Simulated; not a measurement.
# Ru2F6, r2SCAN +U: a self-consistent calculation at fixed positions

Program: an electronic-structure code (development build), plane waves with its own PAW datasets. The cell is a known structure type with other elements put in, at an estimated volume. It was generated, and needn't be a real material.

## Input

Lengths are in Å, energies in eV and positions fractional. Keys for the starting density, mixing and convergence are left out.

```yaml
crystal:
  lattice:
    - [3.89718731, 0.0, 0.0]
    - [0.0, 3.89718731, 0.0]
    - [0.0, 0.0, 7.79437462]
  atoms:
    - { symbol: Ru, position: [0.0, 0.0, 0.0], spin: 5.0 }
    - { symbol: Ru, position: [0.0, 0.0, 0.5], spin: 5.0 }
    - { symbol: F, position: [0.5, 0.0, 0.0] }
    - { symbol: F, position: [0.5, 0.0, 0.5] }
    - { symbol: F, position: [0.0, 0.5, 0.0] }
    - { symbol: F, position: [0.0, 0.5, 0.5] }
    - { symbol: F, position: [0.0, 0.0, 0.25] }
    - { symbol: F, position: [0.0, 0.0, 0.75] }
kpoints:
  mp_grid: { grid: [5, 5, 3], shift: [0.0, 0.0, 0.5] }
magnetization:
  spin_polarized: true
scf:
  occupations: { method: fermi_dirac, width: 0.0106 }
hamiltonian:
  pseudopotentials: { kind: paw }
  xc: r2scan
  hubbard:
    projectors: all-electron-ortho-atomic
    sites: [{ species: Ru, l: d, u_eff: 3.37 }]
basis:
  ecutwfc: 500
```

## Result

- Free energy: -16632.5603 eV per cell, -2079.0700 eV per atom (its zero depends on the PAW datasets)
- Energy extrapolated to zero smearing: -16632.5603 eV per cell
- Valence electrons: 74
- k-points at the start of the run: 38 (the crystal's symmetry wasn't imposed)
- Spin: collinear
- Total spin moment of the cell: about 2.0 μB

Electrons near each atom are the smooth valence density's integral over a sphere (radii in Å: Ru 1.40, F 0.96). The spheres may overlap, only waves up to 11 Å⁻¹ are summed, and the values aren't ionic charges. The spin moments are the program's own, from other spheres that don't overlap.

| Atom | Electrons | Spin moment, μB |
|---|---|---|
| Ru 1 | 15.53 | 0.64 |
| Ru 2 | 15.53 | 0.64 |
| F 3 | 6.82 | 0.03 |
| F 4 | 6.82 | 0.03 |
| F 5 | 6.83 | 0.03 |
| F 6 | 6.83 | 0.03 |
| F 7 | 6.82 | 0.05 |
| F 8 | 6.82 | 0.05 |

Long-wave Fourier components of the smooth valence density, as its integral over the cell times exp(-iG·r), in electrons:

| h k l | d, Å | Re | Im |
|---|---|---|---|
| 0 0 2 | 3.897 | 34.8 | 0.00 |
| 0 1 0 | 3.897 | 34.7 | 0.00 |
| 1 0 0 | 3.897 | 34.7 | 0.00 |
| 1 0 1 | 3.486 | 0.05 | 0.00 |
| 1 0 -1 | 3.486 | -0.05 | 0.00 |
| 0 1 2 | 2.756 | 7.11 | 0.00 |
| 0 1 -2 | 2.756 | 6.90 | 0.00 |
| 1 0 2 | 2.756 | 7.00 | 0.00 |
| 1 0 -2 | 2.756 | 7.00 | 0.00 |
| 1 1 0 | 2.756 | 6.95 | 0.00 |
| 1 -1 0 | 2.756 | 6.95 | 0.00 |
| 1 1 1 | 2.598 | 0.14 | 0.00 |
| 1 1 -1 | 2.598 | 0.11 | 0.00 |
| 1 -1 1 | 2.598 | -0.11 | 0.00 |

This state isn't known to be the ground state.
